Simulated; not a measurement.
# Tl, PBE: a self-consistent calculation at fixed positions

Program: an electronic-structure code (development build), plane waves with its own PAW datasets. The system is an isolated atom, molecule or cluster in a periodic box.

## Input

Lengths are in Å, energies in eV and positions fractional. Keys for the starting density, mixing and convergence are left out.

```yaml
crystal:
  lattice:
    - [8.624752, 0.0, 0.0]
    - [0.0, 7.631487, 0.0]
    - [0.0, 0.0, 6.683417]
  atoms:
    - { symbol: Tl, position: [0.32342, 0.407339, 0.166198] }
kpoints:
  mp_grid: { grid: [1, 1, 1], shift: [0.0, 0.0, 0.0] }
magnetization:
  spin_polarized: false
scf:
  occupations: { method: fermi_dirac }
  lower_state_search: "off"
hamiltonian:
  pseudopotentials: { kind: paw }
  xc: pbe
basis:
  ecutwfc: 420
```

## Result

- Free energy: -11442.1311 eV per cell, -11442.1311 eV per atom (its zero depends on the PAW datasets)
- Energy extrapolated to zero smearing: -11442.0080 eV per cell
- Valence electrons: 13
- k-points at the start of the run: 1
- Spin: not polarised

Electrons near each atom are the smooth valence density's integral over a sphere (radii in Å: Tl 1.40). The spheres may overlap, only waves up to 11 Å⁻¹ are summed, and the values aren't ionic charges.

| Atom | Electrons |
|---|---|
| Tl 1 | 11.14 |

Long-wave Fourier components of the smooth valence density, as its integral over the cell times exp(-iG·r), in electrons:

| h k l | d, Å | Re | Im |
|---|---|---|---|
| 1 0 0 | 8.625 | -5.23 | -10.5 |
| 0 1 0 | 7.631 | -9.63 | -6.34 |
| 0 0 1 | 6.683 | 5.65 | -9.73 |
| 1 1 0 | 5.715 | -1.27 | 10.5 |
| 1 -1 0 | 5.715 | 9.11 | 5.31 |
| 1 0 1 | 5.283 | -10.3 | -0.67 |
| 1 0 -1 | 5.283 | 5.67 | -8.60 |
| 0 1 1 | 5.028 | -9.06 | 4.51 |
| 0 1 -1 | 5.028 | 0.56 | -10.1 |
| 1 1 1 | 4.344 | 7.44 | 5.63 |
| 1 1 -1 | 4.344 | -8.57 | 3.68 |
| 1 -1 1 | 4.344 | 8.11 | -4.61 |
| 1 -1 -1 | 4.344 | -0.01 | 9.33 |
| 2 0 0 | 4.312 | -5.49 | 7.25 |

This state isn't known to be the ground state.
